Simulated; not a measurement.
# Zn2Te2, a composed functional: a self-consistent calculation at fixed positions

Program: an electronic-structure code (development build), plane waves with its own PAW datasets. The cell is a known structure type with other elements put in, at an estimated volume. It was generated, and needn't be a real material.

## Input

Lengths are in Å, energies in eV and positions fractional. Keys for the starting density, mixing and convergence are left out.

```yaml
crystal:
  lattice:
    - [4.204649, 0.0, 0.0]
    - [-2.102324, 3.641333, 0.0]
    - [0.0, 0.0, 6.791659]
  atoms:
    - { symbol: Zn, position: [0.0, 0.0, 0.0] }
    - { symbol: Zn, position: [0.0, 0.0, 0.5] }
    - { symbol: Te, position: [0.3333, 0.6667, 0.25] }
    - { symbol: Te, position: [0.6666, 0.3333, 0.75] }
kpoints:
  mp_grid: { grid: [3, 3, 2], shift: [0, 0, 0] }
magnetization:
  spin_polarized: false
scf:
  occupations: { method: fermi_dirac, width: 0.0586 }
hamiltonian:
  pseudopotentials: { kind: paw }
  xc:
    exchange: pbe
    correlation: pbe
    exx: { coeff: 0.354, omega: 0.194 }
basis:
  ecutwfc: 420
```

## Result

The hybrid ran on the mesh above. Its free energy and density were then corrected to a 5×5×3 mesh, by adding the change that a PBE run showed between the two meshes.

- Free energy: -20611.2656 eV per cell, -5152.8164 eV per atom (its zero depends on the PAW datasets)
- Valence electrons: 56
- k-points at the start of the run: 8
- Spin: not polarised

Electrons near each atom are the smooth valence density's integral over a sphere (radii in Å: Zn 1.40, Te 1.40). The spheres may overlap, only waves up to 11 Å⁻¹ are summed, and the values aren't ionic charges.

| Atom | Electrons |
|---|---|
| Zn 1 | 10.85 |
| Zn 2 | 10.85 |
| Te 3 | 14.09 |
| Te 4 | 14.09 |

Long-wave Fourier components of the smooth valence density, as the integral over the cell of the density times exp(-iG·r), in electrons:

| h k l | d, Å | Re | Im |
|---|---|---|---|
| 0 1 0 | 3.641 | 7.47 | 0.00 |
| 1 0 0 | 3.641 | 7.46 | 0.00 |
| 1 -1 0 | 3.641 | 7.46 | 0.00 |
| 0 0 2 | 3.396 | -2.98 | 0.00 |
| 0 1 1 | 3.209 | 17.2 | 0.00 |
| 0 1 -1 | 3.209 | -17.2 | 0.00 |
| 1 0 1 | 3.209 | -17.2 | -0.01 |
| 1 0 -1 | 3.209 | 17.2 | 0.01 |
| 1 -1 1 | 3.209 | 17.2 | 0.01 |
| 1 -1 -1 | 3.209 | -17.2 | -0.01 |
| 0 1 2 | 2.483 | 22.8 | 0.00 |
| 0 1 -2 | 2.483 | 22.8 | 0.00 |
| 1 0 2 | 2.483 | 22.8 | 0.00 |
| 1 0 -2 | 2.483 | 22.8 | 0.00 |

This state isn't known to be the ground state.
